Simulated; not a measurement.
# Ca4Si4Mg4, r2SCAN: a self-consistent calculation at fixed positions

Program: an electronic-structure code (development build), plane waves with its own PAW datasets. The cell is a slab in vacuum. It was generated, and needn't be a real material.

## Input

Lengths are in Å, energies in eV and positions fractional. Keys for the starting density, mixing and convergence are left out.

```yaml
crystal:
  lattice:
    - [9.229524, 0.0, 0.0]
    - [-0.029644, -7.502364, 0.0]
    - [0.0, 0.0, 20.25924566]
  atoms:
    - { symbol: Ca, position: [0.342071, 0.012679, 0.41956153] }
    - { symbol: Ca, position: [0.840371, 0.481148, 0.42105362] }
    - { symbol: Ca, position: [0.235051, 0.5196, 0.44908038] }
    - { symbol: Ca, position: [0.729007, 0.986429, 0.44844655] }
    - { symbol: Si, position: [0.767434, 0.267548, 0.56969405] }
    - { symbol: Si, position: [0.279311, 0.221247, 0.56514391] }
    - { symbol: Si, position: [0.993531, 0.772126, 0.51101602] }
    - { symbol: Si, position: [0.487183, 0.730932, 0.51188087] }
    - { symbol: Mg, position: [0.037588, 0.140054, 0.49942794] }
    - { symbol: Mg, position: [0.532755, 0.353665, 0.49922178] }
    - { symbol: Mg, position: [0.729487, 0.646686, 0.58043848] }
    - { symbol: Mg, position: [0.232765, 0.856209, 0.57862178] }
kpoints:
  mp_grid: { grid: [2, 3, 1], shift: [0.0, 0.5, 0.0] }
magnetization:
  spin_polarized: false
scf:
  occupations: { method: fermi_dirac, width: 0.0191 }
  lower_state_search: "off"
hamiltonian:
  pseudopotentials: { kind: paw }
  xc: r2scan
efield:
  axis: 3
  dipole_correction: true
  amplitude: 0.023
basis:
  ecutwfc: 500
```

## Result

- Free energy: -17542.2190 eV per cell, -1461.8516 eV per atom (its zero depends on the PAW datasets)
- Energy extrapolated to zero smearing: -17542.2107 eV per cell
- Valence electrons: 96
- k-points at the start of the run: 4
- Spin: not polarised

Electrons near each atom are the smooth valence density's integral over a sphere (radii in Å: Ca 1.40, Si 1.40, Mg 1.40). The spheres may overlap, only waves up to 11 Å⁻¹ are summed, and the values aren't ionic charges.

| Atom | Electrons |
|---|---|
| Ca 1 | 8.30 |
| Ca 2 | 8.29 |
| Ca 3 | 8.34 |
| Ca 4 | 8.34 |
| Si 5 | 2.86 |
| Si 6 | 2.91 |
| Si 7 | 3.05 |
| Si 8 | 3.06 |
| Mg 9 | 8.88 |
| Mg 10 | 8.89 |
| Mg 11 | 8.72 |
| Mg 12 | 8.77 |

Long-wave Fourier components of the smooth valence density, as its integral over the cell times exp(-iG·r), in electrons:

| h k l | d, Å | Re | Im |
|---|---|---|---|
| 0 0 1 | 20.259 | -87.9 | -2.35 |
| 0 0 2 | 10.130 | 66.6 | 4.21 |
| 1 0 0 | 9.229 | -0.95 | -0.40 |
| 1 0 1 | 8.399 | 0.65 | 0.47 |
| 1 0 -1 | 8.399 | 1.01 | 0.47 |
| 0 1 0 | 7.502 | 0.78 | -0.11 |
| 0 1 1 | 7.035 | -5.60 | 0.95 |
| 0 1 -1 | 7.035 | 4.17 | 1.03 |
| 1 0 2 | 6.822 | -0.32 | -0.63 |
| 1 0 -2 | 6.822 | -0.73 | -0.66 |
| 0 0 3 | 6.753 | -39.2 | -5.65 |
| 0 1 2 | 6.029 | 9.03 | -3.57 |
| 0 1 -2 | 6.029 | -7.95 | -3.55 |
| 1 -1 0 | 5.833 | 1.59 | -11.4 |

This state isn't known to be the ground state.
